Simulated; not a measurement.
# Br4Rb2H2Pd, PBE with spin-orbit coupling: a self-consistent calculation at fixed positions

Program: an electronic-structure code (development build), plane waves with its own PAW datasets. The cell is a known structure type with other elements put in, at an estimated volume. It was generated, and needn't be a real material.

## Input

Lengths are in Å, energies in eV and positions fractional. Keys for the starting density, mixing and convergence are left out.

```yaml
crystal:
  lattice:
    - [-3.831246, 3.831246, 4.110507]
    - [3.831246, -3.831246, 4.110507]
    - [3.831246, 3.831246, -4.110507]
  atoms:
    - { symbol: Br, position: [0.2043, 0.2043, 0.4086] }
    - { symbol: Br, position: [0.2043, 0.7957, 0.0] }
    - { symbol: Br, position: [0.7957, 0.7957, 0.5914] }
    - { symbol: Br, position: [0.7957, 0.2043, 0.0] }
    - { symbol: Rb, position: [0.25, 0.75, 0.5] }
    - { symbol: Rb, position: [0.75, 0.25, 0.5] }
    - { symbol: H, position: [0.3473, 0.3473, 0.0] }
    - { symbol: H, position: [0.6527, 0.6527, 0.0] }
    - { symbol: Pd, position: [0.0, 0.0, 0.0] }
kpoints:
  mp_grid: { grid: [3, 3, 4], shift: [0.5, 0.5, 0.0] }
magnetization:
  noncollinear: true
  spin_orbit: true
scf:
  occupations: { method: fermi_dirac }
hamiltonian:
  pseudopotentials: { kind: paw_fr }
  xc: pbe
basis:
  ecutwfc: 420
```

## Result

- Free energy: -24678.0238 eV per cell, -2742.0026 eV per atom (its zero depends on the PAW datasets)
- Energy extrapolated to zero smearing: -24677.9933 eV per cell
- Valence electrons: 66
- k-points at the start of the run: 14
- Spin: spinor wavefunctions, with every site's spin moment under 0.01 μB

Electrons near each atom are the smooth valence density's integral over a sphere (radii in Å: Br 1.40, Rb 1.40, H 0.66, Pd 1.40). The spheres may overlap, only waves up to 11 Å⁻¹ are summed, and the values aren't ionic charges.

| Atom | Electrons |
|---|---|
| Br 1 | 6.33 |
| Br 2 | 6.33 |
| Br 3 | 6.33 |
| Br 4 | 6.33 |
| Rb 5 | 7.46 |
| Rb 6 | 7.46 |
| H 7 | 0.43 |
| H 8 | 0.43 |
| Pd 9 | 18.06 |

Long-wave Fourier components of the smooth valence density, as its integral over the cell times exp(-iG·r), in electrons:

| h k l | d, Å | Re | Im |
|---|---|---|---|
| 0 1 0 | 5.605 | 20.8 | 0.00 |
| 0 1 -1 | 5.605 | 20.8 | 0.00 |
| 1 0 0 | 5.605 | 20.8 | 0.00 |
| 1 0 -1 | 5.605 | 20.8 | 0.00 |
| 0 0 1 | 5.418 | 5.43 | 0.00 |
| 1 -1 0 | 5.418 | 5.43 | 0.00 |
| 1 1 -1 | 4.111 | 19.6 | 0.00 |
| 1 -1 1 | 3.831 | 12.0 | 0.00 |
| 1 -1 -1 | 3.831 | 12.0 | 0.00 |
| 0 2 -1 | 3.275 | 22.2 | 0.00 |
| 1 1 0 | 3.275 | 22.2 | 0.00 |
| 1 1 -2 | 3.275 | 22.2 | 0.00 |
| 2 0 -1 | 3.275 | 22.2 | 0.00 |
| 0 1 1 | 3.163 | 8.24 | 0.00 |

A later search on this cell and these settings reached a state 62 meV per atom lower, so the state above isn't the ground state.
